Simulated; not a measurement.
# Ru2Zn6O, a composed functional: a self-consistent calculation at fixed positions

Program: an electronic-structure code (development build), plane waves with its own PAW datasets. The cell is a crystal's, with a point defect. It was generated, and needn't be a real material.

## Input

Lengths are in Å, energies in eV and positions fractional. Keys for the starting density, mixing and convergence are left out.

```yaml
crystal:
  lattice:
    - [0.040468, 3.984763, 0.000988]
    - [3.961403, 0.040468, 0.019623]
    - [1.960452, 2.010577, -7.954569]
  atoms:
    - { symbol: Ru, position: [0.113946, 0.123757, 0.766872] }
    - { symbol: Ru, position: [0.88671, 0.892812, 0.233899] }
    - { symbol: Zn, position: [0.500079, 0.031343, 0.995421] }
    - { symbol: Zn, position: [0.98107, 0.515459, 0.997277] }
    - { symbol: Zn, position: [0.755795, 0.235358, 0.496642] }
    - { symbol: Zn, position: [0.246272, 0.725117, 0.491787] }
    - { symbol: Zn, position: [0.623055, 0.597245, 0.748329] }
    - { symbol: Zn, position: [0.362102, 0.355243, 0.265995] }
    - { symbol: O, position: [0.684987, 0.715039, 0.512294] }
kpoints:
  mp_grid: { grid: [3, 3, 2], shift: [0, 0, 0] }
magnetization:
  spin_polarized: false
scf:
  occupations: { method: fermi_dirac }
hamiltonian:
  pseudopotentials: { kind: paw }
  xc:
    exchange: pbe
    correlation: pbe
    exx: { coeff: 0.22, omega: 0.302 }
basis:
  ecutwfc: 420
```

## Result

The hybrid ran on the mesh above. Its free energy and density were then corrected to a 5×5×3 mesh, by adding the change that a PBE run showed between the two meshes.

- Free energy: -32238.9382 eV per cell, -3582.1042 eV per atom (its zero depends on the PAW datasets)
- Valence electrons: 110
- k-points at the start of the run: 10
- Spin: not polarised

Electrons near each atom are the smooth valence density's integral over a sphere (radii in Å: Ru 1.40, Zn 1.40, O 0.95). The spheres may overlap, only waves up to 11 Å⁻¹ are summed, and the values aren't ionic charges.

| Atom | Electrons |
|---|---|
| Ru 1 | 15.00 |
| Ru 2 | 14.98 |
| Zn 3 | 11.31 |
| Zn 4 | 11.27 |
| Zn 5 | 11.57 |
| Zn 6 | 11.79 |
| Zn 7 | 11.57 |
| Zn 8 | 11.30 |
| O 9 | 5.87 |

Long-wave Fourier components of the smooth valence density, as its integral over the cell times exp(-iG·r), in electrons:

| h k l | d, Å | Re | Im |
|---|---|---|---|
| 0 0 1 | 7.965 | -3.85 | 0.20 |
| 0 0 2 | 3.982 | 0.84 | 3.30 |
| 1 0 0 | 3.865 | 3.35 | 4.98 |
| 1 0 1 | 3.865 | 4.60 | -3.73 |
| 0 1 0 | 3.853 | 2.07 | 0.77 |
| 0 1 1 | 3.835 | 6.49 | -7.76 |
| 0 1 -1 | 3.190 | 2.10 | -2.20 |
| 1 0 -1 | 3.187 | 3.54 | -1.61 |
| 1 0 2 | 3.186 | 0.77 | 4.81 |
| 0 1 2 | 3.160 | 0.40 | 5.17 |
| 1 1 1 | 2.838 | 5.58 | 2.21 |
| 1 -1 0 | 2.781 | 6.07 | -1.15 |
| 1 1 0 | 2.680 | -1.20 | 0.60 |
| 1 1 2 | 2.667 | -4.25 | 1.58 |

This state isn't known to be the ground state.
